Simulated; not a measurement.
# CeCu5, PBE +U: a self-consistent calculation at fixed positions

Program: an electronic-structure code (development build), plane waves with its own PAW datasets. The cell is strained, with displaced atoms. It was generated, and needn't be a real material.

## Input

Lengths are in Å, energies in eV and positions fractional. Keys for the starting density, mixing and convergence are left out.

```yaml
crystal:
  lattice:
    - [5.053851, -0.029902, 0.06962]
    - [-2.552821, 4.514916, -0.033305]
    - [0.055956, 0.001397, 4.160687]
  atoms:
    - { symbol: Ce, position: [0.014731, 0.02436, 0.955223], spin: 1.0 }
    - { symbol: Cu, position: [0.279206, 0.608021, 0.98509], spin: -1.0 }
    - { symbol: Cu, position: [0.607677, 0.312123, 0.926348], spin: 1.0 }
    - { symbol: Cu, position: [0.530309, 0.015762, 0.52971], spin: -1.0 }
    - { symbol: Cu, position: [0.536517, 0.477795, 0.458493], spin: 1.0 }
    - { symbol: Cu, position: [0.016194, 0.497944, 0.545228], spin: -1.0 }
kpoints:
  mp_grid: { grid: [4, 4, 4], shift: [0.5, 0.0, 0.5] }
magnetization:
  spin_polarized: true
scf:
  occupations: { method: fermi_dirac }
hamiltonian:
  pseudopotentials: { kind: paw }
  xc: pbe
  hubbard:
    projectors: all-electron-ortho-atomic
    sites:
      - { species: Ce, l: f, u: 3.92, j: 0.44 }
      - { species: Cu, l: d, u: 1.8, j: 0.59 }
basis:
  ecutwfc: 420
```

## Result

- Free energy: -39699.2717 eV per cell, -6616.5453 eV per atom (its zero depends on the PAW datasets)
- Energy extrapolated to zero smearing: -39699.2124 eV per cell
- Valence electrons: 107
- k-points at the start of the run: 32
- Spin: collinear
- Total spin moment of the cell: about 1.1 μB

Electrons near each atom are the smooth valence density's integral over a sphere (radii in Å: Ce 1.40, Cu 1.40). The spheres may overlap, only waves up to 11 Å⁻¹ are summed, and the values aren't ionic charges. The spin moments are the program's own, from other spheres that don't overlap.

| Atom | Electrons | Spin moment, μB |
|---|---|---|
| Ce 1 | 9.39 | 0.96 |
| Cu 2 | 18.76 | 0.00 |
| Cu 3 | 19.02 | 0.00 |
| Cu 4 | 18.75 | 0.01 |
| Cu 5 | 18.71 | 0.01 |
| Cu 6 | 18.85 | 0.00 |

Long-wave Fourier components of the smooth valence density, as the integral over the cell of the density times exp(-iG·r), in electrons:

| h k l | d, Å | Re | Im |
|---|---|---|---|
| 0 1 0 | 4.500 | -28.6 | -10.3 |
| 1 -1 0 | 4.428 | -22.8 | -3.45 |
| 1 0 0 | 4.384 | -24.7 | -1.40 |
| 0 0 1 | 4.160 | -9.92 | 14.3 |
| 1 -1 1 | 3.068 | 12.0 | -8.86 |
| 0 1 1 | 3.056 | 7.10 | 0.02 |
| 1 0 1 | 3.054 | 3.70 | -10.1 |
| 0 1 -1 | 3.053 | -3.33 | -0.16 |
| 1 -1 -1 | 2.997 | 5.95 | 14.2 |
| 1 0 -1 | 2.982 | 7.24 | -12.0 |
| 1 -2 0 | 2.593 | 17.3 | 1.63 |
| 1 1 0 | 2.566 | 12.3 | 18.3 |
| 2 -1 0 | 2.526 | 15.6 | 18.3 |
| 0 2 0 | 2.250 | 32.5 | -2.82 |

This state isn't known to be the ground state. An open f shell has many self-consistent states, and a run often ends in a higher one.
